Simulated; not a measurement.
# O5Li5Bi, revPBE: a self-consistent calculation at fixed positions

Program: an electronic-structure code (development build), plane waves with its own PAW datasets. The cell is a known structure type with other elements put in, at an estimated volume, with no exact symmetry. It was generated, and needn't be a real material.

## Input

Lengths are in Å, energies in eV and positions fractional. Keys for the starting density, mixing and convergence are left out.

```yaml
crystal:
  lattice:
    - [0.0051104, 4.04515865, -0.04263243]
    - [4.69927925, -2.01644217, 0.02017311]
    - [1.87195869, 0.06000323, -5.45340026]
  atoms:
    - { symbol: O, position: [0.506348, 0.987389, 0.928423] }
    - { symbol: O, position: [0.796828, 0.673533, 0.27295] }
    - { symbol: Li, position: [0.271057, 0.552486, 0.343299] }
    - { symbol: Bi, position: [0.013084, 0.999147, 0.983053] }
    - { symbol: Li, position: [0.718618, 0.413039, 0.673789] }
    - { symbol: O, position: [0.17706, 0.337711, 0.635466] }
    - { symbol: Li, position: [0.994739, 0.940538, 0.44144] }
    - { symbol: Li, position: [0.661507, 0.289939, 0.178767] }
    - { symbol: O, position: [0.863128, 0.69202, 0.810398] }
    - { symbol: O, position: [0.109268, 0.258864, 0.147591] }
    - { symbol: Li, position: [0.29552, 0.598195, 0.83067] }
kpoints:
  mp_grid: { grid: [5, 4, 4], shift: [0.0, 0.5, 0.0] }
magnetization:
  spin_polarized: false
scf:
  occupations: { method: fermi_dirac, width: 0.0512 }
  lower_state_search: "off"
hamiltonian:
  pseudopotentials: { kind: paw }
  xc: revpbe
basis:
  ecutwfc: 420
```

## Result

- Free energy: -16278.8428 eV per cell, -1479.8948 eV per atom (its zero depends on the PAW datasets)
- Energy extrapolated to zero smearing: -16278.8428 eV per cell
- Valence electrons: 60
- k-points at the start of the run: 40
- Spin: not polarised

Electrons near each atom are the smooth valence density's integral over a sphere (radii in Å: O 0.95, Li 1.40, Bi 1.40). The spheres may overlap, only waves up to 11 Å⁻¹ are summed, and the values aren't ionic charges.

| Atom | Electrons |
|---|---|
| O 1 | 5.81 |
| O 2 | 5.86 |
| Li 3 | 4.19 |
| Bi 4 | 14.20 |
| Li 5 | 4.03 |
| O 6 | 5.76 |
| Li 7 | 3.81 |
| Li 8 | 3.34 |
| O 9 | 5.79 |
| O 10 | 5.96 |
| Li 11 | 3.85 |

Long-wave Fourier components of the smooth valence density, as the integral over the cell of the density times exp(-iG·r), in electrons:

| h k l | d, Å | Re | Im |
|---|---|---|---|
| 0 0 1 | 5.452 | 15.2 | 2.47 |
| 0 1 0 | 4.447 | 3.81 | -0.14 |
| 0 1 1 | 4.173 | 13.2 | 0.98 |
| 1 -1 0 | 3.688 | 15.0 | 0.05 |
| 1 0 0 | 3.675 | 15.1 | 0.21 |
| 1 0 1 | 3.291 | 5.40 | -0.34 |
| 1 -1 -1 | 3.233 | 1.54 | 2.16 |
| 0 1 -1 | 3.001 | 14.0 | 0.14 |
| 1 -1 1 | 2.903 | 2.26 | -3.91 |
| 1 0 -1 | 2.852 | 1.10 | 2.47 |
| 0 1 2 | 2.757 | 0.85 | 2.18 |
| 0 0 2 | 2.726 | -2.03 | 2.01 |
| 1 1 1 | 2.446 | -0.56 | -4.13 |
| 1 -2 -1 | 2.429 | 3.05 | 3.25 |

This state isn't known to be the ground state.
